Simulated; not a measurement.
# Pd2YIn, PBE: a self-consistent calculation at fixed positions

Program: an electronic-structure code (development build), plane waves with its own PAW datasets. The cell is a known structure type with other elements put in, then strained and with its atoms displaced. It was generated, and needn't be a real material.

## Input

Lengths are in Å, energies in eV and positions fractional. Keys for the starting density, mixing and convergence are left out.

```yaml
crystal:
  lattice:
    - [0.016562, 3.230613, 3.230306]
    - [3.25618, -0.037213, 3.284082]
    - [3.277187, 3.305396, -0.05822]
  atoms:
    - { symbol: Pd, position: [0.236267, 0.252236, 0.227447] }
    - { symbol: Pd, position: [0.758051, 0.67845, 0.751101] }
    - { symbol: "Y", position: [0.542497, 0.530967, 0.423818] }
    - { symbol: In, position: [0.994368, 0.916238, 0.084831] }
kpoints:
  mp_grid: { grid: [5, 5, 5], shift: [0.0, 0.5, 0.5] }
magnetization:
  spin_polarized: false
scf:
  occupations: { method: fermi_dirac }
  lower_state_search: "off"
hamiltonian:
  pseudopotentials: { kind: paw }
  xc: pbe
basis:
  ecutwfc: 420
```

## Result

- Free energy: -23393.4936 eV per cell, -5848.3734 eV per atom (its zero depends on the PAW datasets)
- Energy extrapolated to zero smearing: -23393.4580 eV per cell
- Valence electrons: 60
- k-points at the start of the run: 63
- Spin: not polarised

Electrons near each atom are the smooth valence density's integral over a sphere (radii in Å: Pd 1.40, Y 1.40, In 1.40). The spheres may overlap, only waves up to 11 Å⁻¹ are summed, and the values aren't ionic charges.

| Atom | Electrons |
|---|---|
| Pd 1 | 17.53 |
| Pd 2 | 17.51 |
| Y 3 | 9.27 |
| In 4 | 11.81 |

Long-wave Fourier components of the smooth valence density, as the integral over the cell of the density times exp(-iG·r), in electrons:

| h k l | d, Å | Re | Im |
|---|---|---|---|
| 0 0 1 | 3.843 | 3.88 | -7.60 |
| 0 1 0 | 3.810 | -4.89 | 4.50 |
| 1 1 1 | 3.753 | 4.65 | 0.87 |
| 1 0 0 | 3.728 | 4.43 | 2.09 |
| 1 0 1 | 3.285 | -11.8 | -4.80 |
| 1 1 0 | 3.285 | -11.9 | -4.02 |
| 0 1 1 | 3.258 | -9.87 | -5.33 |
| 0 1 -1 | 2.363 | 23.2 | 5.36 |
| 1 1 2 | 2.327 | 25.2 | 5.54 |
| 1 0 -1 | 2.314 | 25.5 | -0.28 |
| 1 2 1 | 2.312 | 23.3 | 10.9 |
| 1 -1 0 | 2.300 | 25.4 | -6.32 |
| 2 1 1 | 2.284 | 25.9 | 5.09 |
| 1 0 2 | 2.005 | -2.95 | -6.37 |

This state isn't known to be the ground state.
